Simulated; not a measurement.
# W2O6, r2SCAN: a self-consistent calculation at fixed positions

Program: an electronic-structure code (development build), plane waves with its own PAW datasets. The cell matches entry 1521533 of the Crystallography Open Database, at 1.019 times its volume per atom.

## Input

Lengths are in Å, energies in eV and positions fractional. Keys for the starting density, mixing and convergence are left out.

```yaml
crystal:
  lattice:
    - [5.33618232, 0.0, 0.0]
    - [0.0, 5.33618232, 0.0]
    - [0.0, 0.0, 3.95934645]
  atoms:
    - { symbol: W, position: [0.25, 0.25, 0.9336] }
    - { symbol: W, position: [0.75, 0.75, 0.0664] }
    - { symbol: O, position: [0.0, 0.0, 0.0] }
    - { symbol: O, position: [0.5, 0.0, 0.0] }
    - { symbol: O, position: [0.5, 0.5, 0.0] }
    - { symbol: O, position: [0.0, 0.5, 0.0] }
    - { symbol: O, position: [0.25, 0.25, 0.494] }
    - { symbol: O, position: [0.75, 0.75, 0.506] }
kpoints:
  mp_grid: { grid: [4, 4, 5], shift: [0.5, 0.5, 0.0] }
magnetization:
  spin_polarized: false
scf:
  occupations: { method: fermi_dirac, width: 0.0109 }
  lower_state_search: "off"
hamiltonian:
  pseudopotentials: { kind: paw }
  xc: r2scan
basis:
  ecutwfc: 500
```

## Result

- Free energy: -24208.9136 eV per cell, -3026.1142 eV per atom (its zero depends on the PAW datasets)
- Energy extrapolated to zero smearing: -24208.9136 eV per cell
- Valence electrons: 64
- k-points at the start of the run: 9
- Spin: not polarised

Electrons near each atom are the smooth valence density's integral over a sphere (radii in Å: W 1.40, O 0.95). The spheres may overlap, only waves up to 11 Å⁻¹ are summed, and the values aren't ionic charges.

| Atom | Electrons |
|---|---|
| W 1 | 13.56 |
| W 2 | 13.56 |
| O 3 | 5.83 |
| O 4 | 5.83 |
| O 5 | 5.83 |
| O 6 | 5.83 |
| O 7 | 5.82 |
| O 8 | 5.82 |

Long-wave Fourier components of the smooth valence density, as its integral over the cell times exp(-iG·r), in electrons:

| h k l | d, Å | Re | Im |
|---|---|---|---|
| 0 0 1 | 3.959 | 26.7 | 0.00 |
| 1 1 0 | 3.773 | -27.3 | 0.00 |
| 1 -1 0 | 3.773 | 27.3 | 0.00 |
| 0 1 1 | 3.180 | 5.84 | 0.00 |
| 0 1 -1 | 3.180 | -5.84 | 0.00 |
| 1 0 1 | 3.180 | 5.84 | 0.00 |
| 1 0 -1 | 3.180 | -5.84 | 0.00 |
| 1 1 1 | 2.732 | -3.17 | 0.00 |
| 1 1 -1 | 2.732 | -3.17 | 0.00 |
| 1 -1 1 | 2.732 | 3.17 | 0.00 |
| 1 -1 -1 | 2.732 | 3.17 | 0.00 |
| 0 2 0 | 2.668 | -3.96 | 0.00 |
| 2 0 0 | 2.668 | -3.96 | 0.00 |
| 0 2 1 | 2.213 | 12.1 | 0.00 |

This state isn't known to be the ground state.
